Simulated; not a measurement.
# Ru4La2, r2SCAN: a self-consistent calculation at fixed positions

Program: an electronic-structure code (development build), plane waves with its own PAW datasets. The cell matches entry 1523459 of the Crystallography Open Database, at 1.036 times its volume per atom.

## Input

Lengths are in Å, energies in eV and positions fractional. Keys for the starting density, mixing and convergence are left out.

```yaml
crystal:
  lattice:
    - [0.0, 3.901119, 3.901119]
    - [3.901119, 0.0, 3.901119]
    - [3.901119, 3.901119, 0.0]
  atoms:
    - { symbol: Ru, position: [0.625, 0.625, 0.625] }
    - { symbol: Ru, position: [0.125, 0.625, 0.625] }
    - { symbol: Ru, position: [0.625, 0.625, 0.125] }
    - { symbol: Ru, position: [0.625, 0.125, 0.625] }
    - { symbol: La, position: [0.0, 0.0, 0.0] }
    - { symbol: La, position: [0.25, 0.25, 0.25] }
kpoints:
  mp_grid: { grid: [4, 4, 4], shift: [0.0, 0.0, 0.0] }
magnetization:
  spin_polarized: false
scf:
  occupations: { method: fermi_dirac }
  lower_state_search: "off"
hamiltonian:
  pseudopotentials: { kind: paw }
  xc: r2scan
basis:
  ecutwfc: 500
```

## Result

- Free energy: -36092.6896 eV per cell, -6015.4483 eV per atom (its zero depends on the PAW datasets)
- Energy extrapolated to zero smearing: -36092.5422 eV per cell
- Valence electrons: 86
- k-points at the start of the run: 8
- Spin: not polarised

Electrons near each atom are the smooth valence density's integral over a sphere (radii in Å: Ru 1.40, La 1.40). The spheres may overlap, only waves up to 11 Å⁻¹ are summed, and the values aren't ionic charges.

| Atom | Electrons |
|---|---|
| Ru 1 | 15.12 |
| Ru 2 | 15.12 |
| Ru 3 | 15.12 |
| Ru 4 | 15.12 |
| La 5 | 8.33 |
| La 6 | 8.33 |

Long-wave Fourier components of the smooth valence density, as its integral over the cell times exp(-iG·r), in electrons:

| h k l | d, Å | Re | Im |
|---|---|---|---|
| 1 1 1 | 4.505 | -11.2 | -11.2 |
| 0 0 1 | 4.505 | -11.2 | 11.2 |
| 0 1 0 | 4.505 | -11.2 | 11.2 |
| 1 0 0 | 4.505 | -11.2 | 11.2 |
| 1 2 1 | 2.759 | 6.64 | 0.00 |
| 2 1 1 | 2.759 | 6.64 | 0.00 |
| 0 1 -1 | 2.759 | 6.64 | 0.00 |
| 1 0 -1 | 2.759 | 6.64 | 0.00 |
| 1 1 2 | 2.759 | 6.64 | 0.00 |
| 1 -1 0 | 2.759 | 6.64 | 0.00 |
| 0 1 2 | 2.353 | 12.8 | 12.8 |
| 0 2 1 | 2.353 | 12.8 | 12.8 |
| 1 0 2 | 2.353 | 12.8 | 12.8 |
| 1 2 0 | 2.353 | 12.8 | 12.8 |

This state isn't known to be the ground state.
